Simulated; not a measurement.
# Ir4Al6, a composed functional: a self-consistent calculation at fixed positions

Program: an electronic-structure code (development build), plane waves with its own PAW datasets. The cell is a known structure type with other elements put in, at an estimated volume. It was generated, and needn't be a real material.

## Input

Lengths are in Å, energies in eV and positions fractional. Keys for the starting density, mixing and convergence are left out.

```yaml
crystal:
  lattice:
    - [0.0, 5.175377, 0.0]
    - [5.175377, 0.0, 0.0]
    - [2.587689, 2.587689, -6.18349]
  atoms:
    - { symbol: Ir, position: [0.25, 0.75, 0.5] }
    - { symbol: Al, position: [0.9941, 0.2891, 0.0118] }
    - { symbol: Al, position: [0.7109, 0.0059, 0.9882] }
    - { symbol: Al, position: [0.9941, 0.6991, 0.0118] }
    - { symbol: Al, position: [0.3009, 0.0059, 0.9882] }
    - { symbol: Al, position: [0.1398, 0.1398, 0.7204] }
    - { symbol: Al, position: [0.8602, 0.8602, 0.2796] }
    - { symbol: Ir, position: [0.388, 0.388, 0.224] }
    - { symbol: Ir, position: [0.612, 0.612, 0.776] }
    - { symbol: Ir, position: [0.75, 0.25, 0.5] }
kpoints:
  mp_grid: { grid: [4, 4, 3], shift: [0.5, 0.5, 0.5] }
magnetization:
  spin_polarized: false
scf:
  occupations: { method: fermi_dirac }
  lower_state_search: "off"
hamiltonian:
  pseudopotentials: { kind: paw }
  xc: { exchange: pbe, correlation: lda }
basis:
  ecutwfc: 420
```

## Result

- Free energy: -51390.6043 eV per cell, -5139.0604 eV per atom (its zero depends on the PAW datasets)
- Energy extrapolated to zero smearing: -51390.3901 eV per cell
- Valence electrons: 86
- k-points at the start of the run: 16
- Spin: not polarised

Electrons near each atom are the smooth valence density's integral over a sphere (radii in Å: Ir 1.40, Al 1.40). The spheres may overlap, only waves up to 11 Å⁻¹ are summed, and the values aren't ionic charges.

| Atom | Electrons |
|---|---|
| Ir 1 | 15.59 |
| Al 2 | 3.03 |
| Al 3 | 3.03 |
| Al 4 | 3.03 |
| Al 5 | 3.03 |
| Al 6 | 2.59 |
| Al 7 | 2.59 |
| Ir 8 | 15.62 |
| Ir 9 | 15.62 |
| Ir 10 | 15.60 |

Long-wave Fourier components of the smooth valence density, as its integral over the cell times exp(-iG·r), in electrons:

| h k l | d, Å | Re | Im |
|---|---|---|---|
| 0 0 1 | 6.184 | -17.3 | 0.00 |
| 0 1 0 | 4.774 | -16.3 | -0.15 |
| 0 1 1 | 4.774 | -16.3 | 0.15 |
| 1 0 0 | 4.774 | -16.3 | 0.15 |
| 1 0 1 | 4.774 | -16.3 | -0.15 |
| 1 1 1 | 3.659 | 0.96 | 0.00 |
| 1 -1 0 | 3.659 | 0.95 | 0.00 |
| 0 1 2 | 3.224 | 11.0 | 0.21 |
| 1 0 -1 | 3.224 | 11.0 | 0.21 |
| 0 1 -1 | 3.224 | 11.0 | -0.21 |
| 1 0 2 | 3.224 | 11.0 | -0.21 |
| 1 1 2 | 3.149 | 23.6 | 0.00 |
| 1 1 0 | 3.149 | 23.6 | 0.00 |
| 1 -1 1 | 3.149 | 23.6 | 0.00 |

This state isn't known to be the ground state.
